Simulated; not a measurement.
# NiAs4O6K, r2SCAN +U: a self-consistent calculation at fixed positions

Program: an electronic-structure code (development build), plane waves with its own PAW datasets. The cell is a known structure type with other elements put in, then strained and with its atoms displaced. It was generated, and needn't be a real material.

## Input

Lengths are in Å, energies in eV and positions fractional. Keys for the starting density, mixing and convergence are left out.

```yaml
crystal:
  lattice:
    - [2.485257, 4.389449, 0.05322]
    - [-2.59009, 4.449974, 0.060505]
    - [-0.012649, 0.113999, 8.727435]
  atoms:
    - { symbol: Ni, position: [0.002212, 1.1e-05, 0.000218] }
    - { symbol: As, position: [0.328216, 0.327635, 0.211225] }
    - { symbol: As, position: [0.670757, 0.661419, 0.218236] }
    - { symbol: As, position: [0.334702, 0.32998, 0.782511] }
    - { symbol: As, position: [0.671595, 0.656173, 0.78943] }
    - { symbol: O, position: [0.504814, 0.494305, 0.319095] }
    - { symbol: O, position: [0.482759, 0.001445, 0.323403] }
    - { symbol: O, position: [0.008237, 0.488251, 0.318271] }
    - { symbol: O, position: [0.996405, 0.497268, 0.683833] }
    - { symbol: O, position: [0.497179, 0.992157, 0.679822] }
    - { symbol: O, position: [0.501293, 0.502127, 0.676427] }
    - { symbol: K, position: [0.004926, 0.990176, 0.498271] }
kpoints:
  mp_grid: { grid: [4, 4, 2], shift: [0.5, 0.5, 0.5] }
magnetization:
  spin_polarized: false
scf:
  occupations: { method: fermi_dirac }
  lower_state_search: "off"
hamiltonian:
  pseudopotentials: { kind: paw }
  xc: r2scan
  hubbard:
    projectors: all-electron-ortho-atomic
    sites: [{ species: Ni, l: d, u_eff: 1.53 }]
basis:
  ecutwfc: 500
```

## Result

- Free energy: -30251.3630 eV per cell, -2520.9469 eV per atom (its zero depends on the PAW datasets)
- Energy extrapolated to zero smearing: -30251.2718 eV per cell
- Valence electrons: 123
- k-points at the start of the run: 16
- Spin: not polarised

Electrons near each atom are the smooth valence density's integral over a sphere (radii in Å: Ni 1.38, As 1.40, O 0.95, K 1.40). The spheres may overlap, only waves up to 11 Å⁻¹ are summed, and the values aren't ionic charges.

| Atom | Electrons |
|---|---|
| Ni 1 | 17.04 |
| As 2 | 15.66 |
| As 3 | 15.71 |
| As 4 | 15.62 |
| As 5 | 15.68 |
| O 6 | 5.92 |
| O 7 | 5.89 |
| O 8 | 6.00 |
| O 9 | 5.99 |
| O 10 | 5.89 |
| O 11 | 5.91 |
| K 12 | 7.82 |

Eigenvalues of the Hubbard occupation matrices (for one spin):

- Ni 1 3d: 0.82 0.88 0.94 0.95 0.95

Long-wave Fourier components of the smooth valence density, as its integral over the cell times exp(-iG·r), in electrons:

| h k l | d, Å | Re | Im |
|---|---|---|---|
| 0 0 1 | 8.725 | 6.85 | -0.13 |
| 0 1 0 | 4.446 | -12.7 | -0.94 |
| 1 1 0 | 4.418 | -12.6 | -2.07 |
| 0 0 2 | 4.363 | -40.2 | 0.32 |
| 1 0 0 | 4.356 | -11.4 | -0.84 |
| 0 1 1 | 3.986 | 7.42 | -0.92 |
| 1 1 1 | 3.983 | 7.57 | 0.55 |
| 0 1 -1 | 3.937 | 8.28 | 0.01 |
| 1 0 1 | 3.914 | 7.97 | -0.11 |
| 1 1 -1 | 3.901 | 8.18 | -0.59 |
| 1 0 -1 | 3.881 | 9.35 | 0.69 |
| 1 1 2 | 3.145 | 44.9 | 1.26 |
| 0 1 2 | 3.138 | 43.1 | 1.22 |
| 1 0 2 | 3.099 | 40.8 | -0.17 |

This state isn't known to be the ground state.
